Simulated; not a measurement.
# F4Ge, LDA with spin-orbit coupling: a self-consistent calculation at fixed positions

Program: an electronic-structure code (development build), plane waves with its own PAW datasets. The cell is a crystal's, with a point defect. It was generated, and needn't be a real material.

## Input

Lengths are in Å, energies in eV and positions fractional. Keys for the starting density, mixing and convergence are left out.

```yaml
crystal:
  lattice:
    - [-2.788125, 2.806188, 2.770031]
    - [2.780244, -2.799718, 2.755681]
    - [2.735969, 2.747562, -2.763561]
  atoms:
    - { symbol: F, position: [0.363831, 0.361045, 0.348527] }
    - { symbol: Ge, position: [0.639977, 0.986497, 0.972383] }
    - { symbol: F, position: [0.010546, 0.034182, 0.680306] }
    - { symbol: F, position: [0.004739, 0.675939, 0.979491] }
    - { symbol: F, position: [0.982005, 0.964658, 0.026779] }
kpoints:
  mp_grid: { grid: [5, 5, 5], shift: [0.5, 0.5, 0.5] }
magnetization:
  noncollinear: true
  spin_orbit: true
scf:
  occupations: { method: fermi_dirac }
hamiltonian:
  pseudopotentials: { kind: paw_fr }
  xc: lda
basis:
  ecutwfc: 420
```

## Result

- Free energy: -7377.2357 eV per cell, -1475.4471 eV per atom (its zero depends on the PAW datasets)
- Energy extrapolated to zero smearing: -7377.1974 eV per cell
- Valence electrons: 42
- k-points at the start of the run: 63
- Spin: spinor wavefunctions, with every site's spin moment under 0.01 μB

Electrons near each atom are the smooth valence density's integral over a sphere (radii in Å: F 0.96, Ge 1.40). The spheres may overlap, only waves up to 11 Å⁻¹ are summed, and the values aren't ionic charges.

| Atom | Electrons |
|---|---|
| F 1 | 6.55 |
| Ge 2 | 13.21 |
| F 3 | 6.57 |
| F 4 | 6.70 |
| F 5 | 7.00 |

Long-wave Fourier components of the smooth valence density, as its integral over the cell times exp(-iG·r), in electrons:

| h k l | d, Å | Re | Im |
|---|---|---|---|
| 1 -1 0 | 3.951 | 9.11 | 3.71 |
| 1 0 0 | 3.921 | 6.94 | 3.61 |
| 0 1 -1 | 3.912 | 16.4 | 1.45 |
| 1 0 -1 | 3.909 | 9.20 | 3.91 |
| 0 1 0 | 3.898 | 15.7 | 1.43 |
| 0 0 1 | 3.877 | 15.8 | 2.21 |
| 1 -1 1 | 2.776 | -9.51 | 0.54 |
| 1 1 -1 | 2.763 | -9.52 | 7.20 |
| 1 -1 -1 | 2.758 | -6.32 | 3.75 |
| 2 -1 0 | 2.280 | 1.55 | -14.4 |
| 1 -2 1 | 2.274 | -3.09 | 10.9 |
| 2 -1 -1 | 2.272 | 1.09 | -14.6 |
| 2 0 -1 | 2.268 | -0.17 | -13.4 |
| 1 -2 0 | 2.266 | -1.02 | 14.4 |

This state isn't known to be the ground state.
